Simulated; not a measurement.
# CsTa3O10Ca2, a composed functional: a self-consistent calculation at fixed positions

Program: an electronic-structure code (development build), plane waves with its own PAW datasets. The cell is strained, with displaced atoms. It was generated, and needn't be a real material.

## Input

Lengths are in Å, energies in eV and positions fractional. Keys for the starting density, mixing and convergence are left out.

```yaml
crystal:
  lattice:
    - [3.69098349, -0.04574471, -0.00203576]
    - [-0.04574471, 3.84622749, -0.01947926]
    - [-0.00803257, -0.07685993, 15.03580708]
  atoms:
    - { symbol: Cs, position: [0.50183414, 0.5108778, 0.49910319] }
    - { symbol: Ta, position: [0.99934774, 0.00714867, 0.00020376] }
    - { symbol: Ta, position: [0.00547467, 0.99330217, 0.27684717] }
    - { symbol: Ta, position: [0.00377811, 0.99680009, 0.71819082] }
    - { symbol: O, position: [0.99498342, 0.49774246, 0.25192709] }
    - { symbol: O, position: [0.50581007, 0.01184613, 0.25494038] }
    - { symbol: O, position: [0.99943849, 0.49254431, 0.74659451] }
    - { symbol: O, position: [0.48482365, 0.00526062, 0.74479404] }
    - { symbol: O, position: [0.99669659, 0.0098072, 0.12580203] }
    - { symbol: O, position: [0.01070066, 0.00240665, 0.87506103] }
    - { symbol: O, position: [0.00085532, 0.99196451, 0.39038728] }
    - { symbol: O, position: [0.00593141, 0.99682116, 0.60714587] }
    - { symbol: Ca, position: [0.50762188, 0.50466901, 0.14282612] }
    - { symbol: Ca, position: [0.49590782, 0.5044818, 0.85145609] }
    - { symbol: O, position: [0.98401249, 0.48947291, 0.99856293] }
    - { symbol: O, position: [0.50301861, 0.99068636, 0.99935963] }
kpoints:
  mp_grid: { grid: [5, 5, 2], shift: [0.5, 0.5, 0.5] }
magnetization:
  spin_polarized: false
scf:
  occupations: { method: gaussian, width: 0.0747 }
  lower_state_search: "off"
hamiltonian:
  pseudopotentials: { kind: paw }
  xc: { exchange: { rpw86: 0.65, rpbe: 0.35 }, correlation: vwn5 }
basis:
  ecutwfc: 420
```

## Result

- Free energy: -45502.7672 eV per cell, -2843.9230 eV per atom (its zero depends on the PAW datasets)
- Energy extrapolated to zero smearing: -45502.7672 eV per cell
- Valence electrons: 128
- k-points at the start of the run: 25
- Spin: not polarised

Electrons near each atom are the smooth valence density's integral over a sphere (radii in Å: Cs 1.40, Ta 1.40, O 0.95, Ca 1.40). The spheres may overlap, only waves up to 11 Å⁻¹ are summed, and the values aren't ionic charges.

| Atom | Electrons |
|---|---|
| Cs 1 | 6.73 |
| Ta 2 | 12.95 |
| Ta 3 | 12.80 |
| Ta 4 | 12.89 |
| O 5 | 5.91 |
| O 6 | 6.00 |
| O 7 | 5.91 |
| O 8 | 6.00 |
| O 9 | 5.88 |
| O 10 | 5.87 |
| O 11 | 5.88 |
| O 12 | 5.93 |
| Ca 13 | 8.45 |
| Ca 14 | 8.46 |
| O 15 | 5.95 |
| O 16 | 6.04 |

Long-wave Fourier components of the smooth valence density, as its integral over the cell times exp(-iG·r), in electrons:

| h k l | d, Å | Re | Im |
|---|---|---|---|
| 0 0 1 | 15.035 | 21.6 | 0.04 |
| 0 0 2 | 7.518 | -16.1 | -0.65 |
| 0 0 3 | 5.012 | 9.47 | -0.02 |
| 0 1 0 | 3.845 | 27.3 | -0.12 |
| 0 0 4 | 3.759 | 23.6 | 0.27 |
| 0 1 -1 | 3.735 | 0.38 | -0.83 |
| 0 1 1 | 3.716 | 0.50 | -1.33 |
| 1 0 0 | 3.690 | 26.8 | -0.20 |
| 1 0 -1 | 3.585 | -0.94 | 0.98 |
| 1 0 1 | 3.583 | 2.10 | 0.56 |
| 0 1 -2 | 3.438 | -4.50 | 0.56 |
| 0 1 2 | 3.409 | -5.27 | -0.04 |
| 1 0 -2 | 3.314 | -5.41 | 1.46 |
| 1 0 2 | 3.311 | -4.05 | 0.74 |

This state isn't known to be the ground state.
